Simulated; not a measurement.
# Au2W2, a composed functional: a self-consistent calculation at fixed positions

Program: an electronic-structure code (development build), plane waves with its own PAW datasets. The cell is a known structure type with other elements put in, at an estimated volume. It was generated, and needn't be a real material.

## Input

Lengths are in Å, energies in eV and positions fractional. Keys for the starting density, mixing and convergence are left out.

```yaml
crystal:
  lattice:
    - [4.64860846, 0.0, 0.0]
    - [0.0, 2.88188676, 0.0]
    - [0.0, 0.0, 5.02346282]
  atoms:
    - { symbol: Au, position: [0.25, 0.5, 0.667] }
    - { symbol: Au, position: [0.75, 0.5, 0.333] }
    - { symbol: W, position: [0.25, 0.0, 0.167], spin: 1.0 }
    - { symbol: W, position: [0.75, 0.0, 0.833], spin: -1.0 }
kpoints:
  mp_grid: { grid: [4, 6, 4], shift: [0, 0, 0] }
magnetization:
  spin_polarized: true
scf:
  occupations: { method: fermi_dirac, width: 0.0144 }
hamiltonian:
  pseudopotentials: { kind: paw }
  xc:
    exchange: pbe
    correlation: pbe
    exx: [{ coeff: 0.367, omega: 0.853 }, { coeff: 0.117 }]
basis:
  ecutwfc: 420
```

## Result

- Free energy: -47071.9893 eV per cell, -11767.9973 eV per atom (its zero depends on the PAW datasets)
- Energy extrapolated to zero smearing: -47071.9893 eV per cell
- Valence electrons: 66
- k-points at the start of the run: 36
- Spin: collinear
- Total spin moment of the cell: about 0.0 μB

Electrons near each atom are the smooth valence density's integral over a sphere (radii in Å: Au 1.40, W 1.40). The spheres may overlap, only waves up to 11 Å⁻¹ are summed, and the values aren't ionic charges. The spin moments are the program's own, from other spheres that don't overlap.

| Atom | Electrons | Spin moment, μB |
|---|---|---|
| Au 1 | 18.11 | 0.01 |
| Au 2 | 18.11 | -0.01 |
| W 3 | 12.27 | 0.04 |
| W 4 | 12.27 | -0.04 |

Long-wave Fourier components of the smooth valence density, as its integral over the cell times exp(-iG·r), in electrons:

| h k l | d, Å | Re | Im |
|---|---|---|---|
| 0 0 1 | 5.024 | -4.85 | 0.00 |
| 1 0 1 | 3.412 | 8.11 | 0.00 |
| 1 0 -1 | 3.412 | -8.11 | 0.00 |
| 0 1 0 | 2.882 | -8.75 | 0.00 |
| 0 0 2 | 2.512 | -15.5 | 0.00 |
| 0 1 1 | 2.500 | 15.4 | 0.00 |
| 0 1 -1 | 2.500 | 15.4 | 0.00 |
| 2 0 0 | 2.324 | -27.7 | 0.00 |
| 1 0 2 | 2.210 | -22.3 | 0.00 |
| 1 0 -2 | 2.210 | 22.3 | 0.00 |
| 1 1 1 | 2.202 | -22.1 | 0.00 |
| 1 1 -1 | 2.202 | 22.1 | 0.00 |
| 1 -1 1 | 2.202 | -22.1 | 0.00 |
| 1 -1 -1 | 2.202 | 22.1 | 0.00 |

This state isn't known to be the ground state.
